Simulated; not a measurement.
# Ca2In2O8, a composed functional: a self-consistent calculation at fixed positions

Program: an electronic-structure code (development build), plane waves with its own PAW datasets. The cell is a known structure type with other elements put in, at an estimated volume. It was generated, and needn't be a real material.

## Input

Lengths are in Å, energies in eV and positions fractional. Keys for the starting density, mixing and convergence are left out.

```yaml
crystal:
  lattice:
    - [0.0, 5.533009, 0.0]
    - [5.533009, 0.0, 0.0]
    - [2.766504, 2.766504, -6.161244]
  atoms:
    - { symbol: Ca, position: [0.875, 0.625, 0.75] }
    - { symbol: Ca, position: [0.125, 0.375, 0.25] }
    - { symbol: In, position: [0.375, 0.125, 0.75] }
    - { symbol: In, position: [0.625, 0.875, 0.25] }
    - { symbol: O, position: [0.21821, 0.34291, 0.58738] }
    - { symbol: O, position: [0.84291, 0.19441, 0.08738] }
    - { symbol: O, position: [0.69441, 0.06971, 0.58738] }
    - { symbol: O, position: [0.56971, 0.71821, 0.08738] }
    - { symbol: O, position: [0.78179, 0.65709, 0.41262] }
    - { symbol: O, position: [0.15709, 0.80559, 0.91262] }
    - { symbol: O, position: [0.30559, 0.93029, 0.41262] }
    - { symbol: O, position: [0.43029, 0.28179, 0.91262] }
kpoints:
  mp_grid: { grid: [4, 4, 3], shift: [0.5, 0.5, 0.0] }
magnetization:
  spin_polarized: false
scf:
  occupations: { method: cold, width: 0.0126 }
  lower_state_search: "off"
hamiltonian:
  pseudopotentials: { kind: paw }
  xc: { exchange: r2scan, correlation: pbe }
basis:
  ecutwfc: 500
```

## Result

- Free energy: -19400.0017 eV per cell, -1616.6668 eV per atom (its zero depends on the PAW datasets)
- Energy extrapolated to zero smearing: -19400.0017 eV per cell
- Valence electrons: 94
- k-points at the start of the run: 24
- Spin: not polarised

Electrons near each atom are the smooth valence density's integral over a sphere (radii in Å: Ca 1.40, In 1.40, O 0.95). The spheres may overlap, only waves up to 11 Å⁻¹ are summed, and the values aren't ionic charges.

| Atom | Electrons |
|---|---|
| Ca 1 | 8.22 |
| Ca 2 | 8.22 |
| In 3 | 13.14 |
| In 4 | 13.14 |
| O 5 | 5.61 |
| O 6 | 5.61 |
| O 7 | 5.60 |
| O 8 | 5.60 |
| O 9 | 5.61 |
| O 10 | 5.61 |
| O 11 | 5.60 |
| O 12 | 5.60 |

Long-wave Fourier components of the smooth valence density, as its integral over the cell times exp(-iG·r), in electrons:

| h k l | d, Å | Re | Im |
|---|---|---|---|
| 0 1 0 | 5.048 | 9.14 | 0.00 |
| 0 1 1 | 5.048 | 9.14 | 0.00 |
| 1 0 0 | 5.048 | -9.14 | 0.00 |
| 1 0 1 | 5.048 | 9.14 | 0.00 |
| 1 -1 1 | 3.303 | 29.0 | 0.00 |
| 1 1 0 | 3.303 | -29.0 | 0.00 |
| 1 1 2 | 3.303 | 29.0 | 0.00 |
| 1 -1 -1 | 3.303 | -29.0 | 0.00 |
| 0 1 -1 | 3.298 | -11.0 | 0.00 |
| 0 1 2 | 3.298 | -11.0 | 0.00 |
| 1 0 2 | 3.298 | 11.0 | 0.00 |
| 1 0 -1 | 3.298 | -11.0 | 0.00 |
| 0 0 2 | 3.081 | -9.99 | 0.00 |
| 0 2 1 | 2.767 | 5.28 | 0.00 |

This state isn't known to be the ground state.
